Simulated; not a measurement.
# Ni2Hf4Al2HgS4, a composed functional: a self-consistent calculation at fixed positions

Program: an electronic-structure code (development build), plane waves with its own PAW datasets. The cell is a stack of two films. It was generated, and needn't be a real material.

## Input

Lengths are in Å, energies in eV and positions fractional. Keys for the starting density, mixing and convergence are left out.

```yaml
crystal:
  lattice:
    - [5.243683, -0.001217, 0.002529]
    - [-0.64531, 5.340938, 0.179707]
    - [0.004677, 0.338182, 9.985293]
  atoms:
    - { symbol: Ni, position: [0.352838, 0.925494, 0.101132] }
    - { symbol: Ni, position: [0.132825, 0.125881, 0.288725] }
    - { symbol: Hf, position: [0.211946, 0.39452, 0.047767] }
    - { symbol: Hf, position: [0.778978, 0.767345, 0.137387] }
    - { symbol: Hf, position: [0.28557, 0.645517, 0.308526] }
    - { symbol: Hf, position: [0.66143, 0.266059, 0.250654] }
    - { symbol: Al, position: [0.351278, 0.302903, 0.631084] }
    - { symbol: Hg, position: [0.826233, 0.795263, 0.626538] }
    - { symbol: Al, position: [0.847962, 0.306894, 0.896252] }
    - { symbol: S, position: [0.085725, 0.02991, 0.480834] }
    - { symbol: S, position: [0.567468, 0.055422, 0.786434] }
    - { symbol: S, position: [0.607784, 0.553409, 0.483177] }
    - { symbol: S, position: [0.181077, 0.53499, 0.796653] }
kpoints:
  mp_grid: { grid: [4, 4, 2], shift: [0.0, 0.0, 0.5] }
magnetization:
  spin_polarized: false
scf:
  occupations: { method: fermi_dirac }
  lower_state_search: "off"
hamiltonian:
  pseudopotentials: { kind: paw }
  xc: { exchange: pbe, correlation: vwn5 }
basis:
  ecutwfc: 420
```

## Result

- Free energy: -93652.7987 eV per cell, -7204.0614 eV per atom (its zero depends on the PAW datasets)
- Energy extrapolated to zero smearing: -93652.6541 eV per cell
- Valence electrons: 190
- k-points at the start of the run: 16
- Spin: not polarised

Electrons near each atom are the smooth valence density's integral over a sphere (radii in Å: Ni 1.38, Hf 1.40, Al 1.40, Hg 1.40, S 1.32). The spheres may overlap, only waves up to 11 Å⁻¹ are summed, and the values aren't ionic charges.

| Atom | Electrons |
|---|---|
| Ni 1 | 17.78 |
| Ni 2 | 18.22 |
| Hf 3 | 24.04 |
| Hf 4 | 23.97 |
| Hf 5 | 24.04 |
| Hf 6 | 23.94 |
| Al 7 | 2.22 |
| Hg 8 | 18.93 |
| Al 9 | 2.44 |
| S 10 | 5.88 |
| S 11 | 5.43 |
| S 12 | 5.72 |
| S 13 | 5.51 |

Long-wave Fourier components of the smooth valence density, as its integral over the cell times exp(-iG·r), in electrons:

| h k l | d, Å | Re | Im |
|---|---|---|---|
| 0 0 1 | 9.968 | 19.6 | -75.2 |
| 0 1 0 | 5.332 | -1.52 | 12.7 |
| 1 0 0 | 5.205 | -0.41 | -14.4 |
| 0 0 2 | 4.984 | -32.3 | -37.5 |
| 0 1 1 | 4.839 | -13.6 | -7.19 |
| 1 0 1 | 4.631 | -24.2 | -5.92 |
| 1 0 -1 | 4.597 | 12.8 | -25.3 |
| 0 1 -1 | 4.575 | 3.56 | -8.90 |
| 1 -1 0 | 3.971 | 16.8 | 10.7 |
| 0 1 2 | 3.770 | 20.0 | -6.88 |
| 1 -1 -1 | 3.746 | -9.77 | 4.25 |
| 1 -1 1 | 3.636 | -8.15 | 18.3 |
| 1 0 2 | 3.616 | 34.3 | -14.7 |
| 1 0 -2 | 3.584 | -19.6 | -11.0 |

This state isn't known to be the ground state.
